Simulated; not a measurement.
# Sn3Rh3Er3, PBE +U: a self-consistent calculation at fixed positions

Program: an electronic-structure code (development build), plane waves with its own PAW datasets. The cell is a known structure type with other elements put in, at an estimated volume. It was generated, and needn't be a real material.

## Input

Lengths are in Å, energies in eV and positions fractional. Keys for the starting density, mixing and convergence are left out.

```yaml
crystal:
  lattice:
    - [3.80393147, 6.58859798, 0.0]
    - [-3.80393147, 6.58859798, 0.0]
    - [0.0, 0.0, 3.72469313]
  atoms:
    - { symbol: Sn, position: [0.7349, 0.2651, 0.5] }
    - { symbol: Sn, position: [0.2651, 0.0, 0.5] }
    - { symbol: Sn, position: [0.0, 0.7349, 0.5] }
    - { symbol: Rh, position: [0.3333, 0.3334, 0.5] }
    - { symbol: Rh, position: [0.6667, 0.6666, 0.5] }
    - { symbol: Er, position: [0.40225, 0.59775, 0.0] }
    - { symbol: Er, position: [0.59775, 0.0, 0.0] }
    - { symbol: Er, position: [0.0, 0.40225, 0.0] }
    - { symbol: Rh, position: [0.0, 0.0, 0.0] }
kpoints:
  mp_grid: { grid: [3, 3, 5], shift: [0.0, 0.0, 0.5] }
magnetization:
  spin_polarized: true
scf:
  occupations: { method: fermi_dirac }
hamiltonian:
  pseudopotentials: { kind: paw }
  xc: pbe
  hubbard:
    projectors: all-electron-ortho-atomic
    sites:
      - { species: Er, l: f, u_eff: 6.86 }
      - { species: Rh, l: d, u_eff: 1.43 }
basis:
  ecutwfc: 420
```

## Result

- Free energy: -73545.8293 eV per cell, -8171.7588 eV per atom (its zero depends on the PAW datasets)
- Energy extrapolated to zero smearing: -73545.7457 eV per cell
- Valence electrons: 159
- k-points at the start of the run: 23 (the crystal's symmetry wasn't imposed)
- Spin: collinear
- Total spin moment of the cell: about 9.2 μB

Electrons near each atom are the smooth valence density's integral over a sphere (radii in Å: Sn 1.40, Rh 1.40, Er 1.40). The spheres may overlap, only waves up to 11 Å⁻¹ are summed, and the values aren't ionic charges. The spin moments are the program's own, from other spheres that don't overlap.

| Atom | Electrons | Spin moment, μB |
|---|---|---|
| Sn 1 | 12.40 | 0.00 |
| Sn 2 | 12.40 | 0.00 |
| Sn 3 | 12.40 | 0.00 |
| Rh 4 | 16.34 | -0.02 |
| Rh 5 | 16.34 | -0.03 |
| Er 6 | 19.85 | 3.03 |
| Er 7 | 19.85 | 3.03 |
| Er 8 | 19.85 | 3.03 |
| Rh 9 | 16.44 | -0.01 |

Long-wave Fourier components of the smooth valence density, as its integral over the cell times exp(-iG·r), in electrons:

| h k l | d, Å | Re | Im |
|---|---|---|---|
| 0 1 0 | 6.589 | -2.61 | 0.00 |
| 1 0 0 | 6.589 | -2.59 | 0.00 |
| 1 1 0 | 6.589 | -2.59 | 0.00 |
| 1 -1 0 | 3.804 | 5.45 | 13.2 |
| 1 2 0 | 3.804 | 5.44 | 13.2 |
| 2 1 0 | 3.804 | 5.44 | -13.2 |
| 0 0 1 | 3.725 | 7.26 | 0.00 |
| 0 2 0 | 3.294 | 16.9 | 0.00 |
| 2 0 0 | 3.294 | 16.9 | 0.00 |
| 2 2 0 | 3.294 | 16.9 | 0.00 |
| 0 1 1 | 3.242 | 6.41 | 0.00 |
| 0 1 -1 | 3.242 | 6.41 | 0.00 |
| 1 0 1 | 3.242 | 6.39 | 0.00 |
| 1 0 -1 | 3.242 | 6.39 | 0.00 |

This state isn't known to be the ground state. An open f shell has many self-consistent states, and a run often ends in a higher one.
